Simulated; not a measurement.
# Nb2Cr4S8Na2, r2SCAN: a self-consistent calculation at fixed positions

Program: an electronic-structure code (development build), plane waves with its own PAW datasets. The cell is a known structure type with other elements put in, at an estimated volume. It was generated, and needn't be a real material.

## Input

Lengths are in Å, energies in eV and positions fractional. Keys for the starting density, mixing and convergence are left out.

```yaml
crystal:
  lattice:
    - [-7.50246199, 0.0, 0.0]
    - [0.0, 0.0, 5.58027751]
    - [0.0, 9.27159669, 2.79013825]
  atoms:
    - { symbol: Nb, position: [0.75, 0.8633, 0.7764] }
    - { symbol: Nb, position: [0.25, 0.6397, 0.2236] }
    - { symbol: Cr, position: [0.75, 0.3573, 0.7892] }
    - { symbol: Cr, position: [0.25, 0.1465, 0.2108] }
    - { symbol: Cr, position: [0.5, 0.7279, 0.0] }
    - { symbol: Cr, position: [0.0, 0.7279, 0.0] }
    - { symbol: S, position: [0.75, 0.9932, 0.9862] }
    - { symbol: S, position: [0.25, 0.9794, 0.0138] }
    - { symbol: S, position: [0.5004, 0.6166, 0.7844] }
    - { symbol: S, position: [0.4996, 0.401, 0.2156] }
    - { symbol: S, position: [0.9996, 0.6166, 0.7844] }
    - { symbol: S, position: [0.0004, 0.401, 0.2156] }
    - { symbol: S, position: [0.75, 0.2141, 0.5818] }
    - { symbol: S, position: [0.25, 0.7959, 0.4182] }
    - { symbol: Na, position: [0.75, 0.8268, 0.3622] }
    - { symbol: Na, position: [0.25, 0.189, 0.6378] }
kpoints:
  mp_grid: { grid: [3, 4, 2], shift: [0.0, 0.0, 0.0] }
magnetization:
  spin_polarized: false
scf:
  occupations: { method: fermi_dirac }
  lower_state_search: "off"
hamiltonian:
  pseudopotentials: { kind: paw }
  xc: r2scan
basis:
  ecutwfc: 500
```

## Result

- Free energy: -32890.4773 eV per cell, -2055.6548 eV per atom (its zero depends on the PAW datasets)
- Energy extrapolated to zero smearing: -32890.2057 eV per cell
- Valence electrons: 148
- k-points at the start of the run: 12
- Spin: not polarised

Electrons near each atom are the smooth valence density's integral over a sphere (radii in Å: Nb 1.40, Cr 1.40, S 1.32, Na 1.40). The spheres may overlap, only waves up to 11 Å⁻¹ are summed, and the values aren't ionic charges.

| Atom | Electrons |
|---|---|
| Nb 1 | 11.83 |
| Nb 2 | 11.83 |
| Cr 3 | 13.45 |
| Cr 4 | 13.45 |
| Cr 5 | 13.46 |
| Cr 6 | 13.46 |
| S 7 | 5.58 |
| S 8 | 5.58 |
| S 9 | 5.51 |
| S 10 | 5.51 |
| S 11 | 5.51 |
| S 12 | 5.51 |
| S 13 | 5.42 |
| S 14 | 5.42 |
| Na 15 | 8.04 |
| Na 16 | 8.04 |

Long-wave Fourier components of the smooth valence density, as its integral over the cell times exp(-iG·r), in electrons:

| h k l | d, Å | Re | Im |
|---|---|---|---|
| 0 0 1 | 9.272 | 32.2 | 0.00 |
| 1 0 1 | 5.832 | -38.6 | 0.00 |
| 1 0 -1 | 5.832 | 38.6 | 0.00 |
| 0 1 0 | 5.344 | 0.15 | 21.8 |
| 0 1 1 | 5.344 | 0.15 | 21.8 |
| 0 0 2 | 4.636 | -20.5 | 0.00 |
| 1 1 0 | 4.352 | -5.11 | -1.51 |
| 1 1 1 | 4.352 | 5.11 | 1.51 |
| 1 -1 0 | 4.352 | 5.11 | -1.51 |
| 1 -1 -1 | 4.352 | -5.11 | 1.51 |
| 0 1 2 | 4.142 | -7.78 | 22.9 |
| 0 1 -1 | 4.142 | -7.78 | 22.9 |
| 1 0 2 | 3.944 | -25.0 | 0.00 |
| 1 0 -2 | 3.944 | 25.0 | 0.00 |

This state isn't known to be the ground state.
